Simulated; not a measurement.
# Ca4Au4Pb2, a composed functional: a self-consistent calculation at fixed positions

Program: an electronic-structure code (development build), plane waves with its own PAW datasets. The cell is a slab in vacuum. It was generated, and needn't be a real material.

## Input

Lengths are in Å, energies in eV and positions fractional. Keys for the starting density, mixing and convergence are left out.

```yaml
crystal:
  lattice:
    - [3.824546, 0.0, 0.0]
    - [0.060787, 8.092118, 0.0]
    - [0.0, 0.0, 20.686489]
  atoms:
    - { symbol: Ca, position: [0.447425, 0.168913, 0.36648] }
    - { symbol: Ca, position: [0.49425, 0.304993, 0.164839] }
    - { symbol: Ca, position: [0.529562, 0.808187, 0.223087] }
    - { symbol: Ca, position: [0.513092, 0.675271, 0.031112] }
    - { symbol: Au, position: [0.960192, 0.63037, 0.150316] }
    - { symbol: Au, position: [0.004289, 0.871662, 0.335788] }
    - { symbol: Au, position: [0.013053, 0.374329, 0.049933] }
    - { symbol: Au, position: [0.026407, 0.125047, 0.245044] }
    - { symbol: Pb, position: [0.983084, 0.00338, 0.102948] }
    - { symbol: Pb, position: [0.986047, 0.497732, 0.294791] }
kpoints:
  mp_grid: { grid: [5, 3, 1], shift: [0.0, 0.5, 0.0] }
magnetization:
  spin_polarized: false
scf:
  occupations: { method: cold, width: 0.032 }
  lower_state_search: "off"
hamiltonian:
  pseudopotentials: { kind: paw }
  xc: { exchange: { rpw86: 0.75, slater: 0.25 }, correlation: pbe }
basis:
  ecutwfc: 420
```

## Result

- Free energy: -83459.3156 eV per cell, -8345.9316 eV per atom (its zero depends on the PAW datasets)
- Energy extrapolated to zero smearing: -83459.3143 eV per cell
- Valence electrons: 144
- k-points at the start of the run: 8
- Spin: not polarised

Electrons near each atom are the smooth valence density's integral over a sphere (radii in Å: Ca 1.40, Au 1.40, Pb 1.40). The spheres may overlap, only waves up to 11 Å⁻¹ are summed, and the values aren't ionic charges.

| Atom | Electrons |
|---|---|
| Ca 1 | 8.37 |
| Ca 2 | 8.49 |
| Ca 3 | 8.55 |
| Ca 4 | 8.37 |
| Au 5 | 17.87 |
| Au 6 | 17.77 |
| Au 7 | 17.74 |
| Au 8 | 17.86 |
| Pb 9 | 12.00 |
| Pb 10 | 11.97 |

Long-wave Fourier components of the smooth valence density, as its integral over the cell times exp(-iG·r), in electrons:

| h k l | d, Å | Re | Im |
|---|---|---|---|
| 0 0 1 | 20.686 | 36.8 | -105 |
| 0 0 2 | 10.343 | -31.0 | -24.3 |
| 0 1 0 | 8.092 | 0.68 | 0.27 |
| 0 1 1 | 7.536 | -17.3 | -9.46 |
| 0 1 -1 | 7.536 | -20.4 | 6.06 |
| 0 0 3 | 6.896 | 15.5 | -8.68 |
| 0 1 2 | 6.373 | -16.9 | 13.6 |
| 0 1 -2 | 6.373 | -14.5 | -20.1 |
| 0 1 3 | 5.248 | 2.71 | 6.56 |
| 0 1 -3 | 5.248 | 3.47 | -9.43 |
| 0 0 4 | 5.172 | -5.77 | -28.8 |
| 0 1 4 | 4.358 | -7.43 | -7.52 |
| 0 1 -4 | 4.358 | -3.68 | -10.5 |
| 0 0 5 | 4.137 | -7.49 | -0.06 |

This state isn't known to be the ground state.
